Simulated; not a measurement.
# FeCN2, r2SCAN: a self-consistent calculation at fixed positions

Program: an electronic-structure code (development build), plane waves with its own PAW datasets. The cell is a known structure type with other elements put in, at an estimated volume. It was generated, and needn't be a real material.

## Input

Lengths are in Å, energies in eV and positions fractional. Keys for the starting density, mixing and convergence are left out.

```yaml
crystal:
  lattice:
    - [3.354323, 0.0, 0.0]
    - [-1.677162, 2.904936, 0.0]
    - [-1.677162, 0.968312, 4.776607]
  atoms:
    - { symbol: Fe, position: [0.0, 0.0, 0.0001] }
    - { symbol: C, position: [0.5, 0.5, 0.5] }
    - { symbol: "N", position: [0.5855, 0.4145, 0.7565] }
    - { symbol: "N", position: [0.4145, 0.5855, 0.2435] }
kpoints:
  mp_grid: { grid: [6, 6, 4], shift: [0.5, 0.5, 0.5] }
magnetization:
  spin_polarized: false
scf:
  occupations: { method: gaussian, width: 0.0527 }
  lower_state_search: "off"
hamiltonian:
  pseudopotentials: { kind: paw }
  xc: r2scan
basis:
  ecutwfc: 500
```

## Result

- Free energy: -5505.1576 eV per cell, -1376.2894 eV per atom (its zero depends on the PAW datasets)
- Energy extrapolated to zero smearing: -5505.1576 eV per cell
- Valence electrons: 30
- k-points at the start of the run: 42
- Spin: not polarised

Electrons near each atom are the smooth valence density's integral over a sphere (radii in Å: Fe 1.40, C 1.06, N 1.02). The spheres may overlap, only waves up to 11 Å⁻¹ are summed, and the values aren't ionic charges.

| Atom | Electrons |
|---|---|
| Fe 1 | 15.21 |
| C 2 | 5.22 |
| N 3 | 5.32 |
| N 4 | 5.32 |

Long-wave Fourier components of the smooth valence density, as the integral over the cell of the density times exp(-iG·r), in electrons:

| h k l | d, Å | Re | Im |
|---|---|---|---|
| 0 0 1 | 4.777 | 11.1 | -0.01 |
| 1 0 0 | 2.847 | 3.43 | 0.00 |
| 0 1 0 | 2.847 | 3.43 | 0.00 |
| 1 -1 -1 | 2.847 | 3.43 | 0.01 |
| 1 0 -1 | 2.692 | 15.5 | 0.01 |
| 0 1 1 | 2.692 | 15.5 | -0.01 |
| 1 -1 0 | 2.692 | 15.5 | 0.00 |
| 0 0 2 | 2.388 | 5.89 | -0.01 |
| 0 1 -1 | 2.256 | 8.14 | 0.01 |
| 1 0 1 | 2.256 | 8.14 | -0.01 |
| 1 -1 -2 | 2.256 | 8.14 | 0.01 |
| 1 0 -2 | 2.040 | 11.2 | 0.01 |
| 0 1 2 | 2.040 | 11.2 | -0.01 |
| 1 -1 1 | 2.040 | 11.2 | -0.01 |

This state isn't known to be the ground state. Spin polarisation was switched off, and a magnetic state may lie much lower.
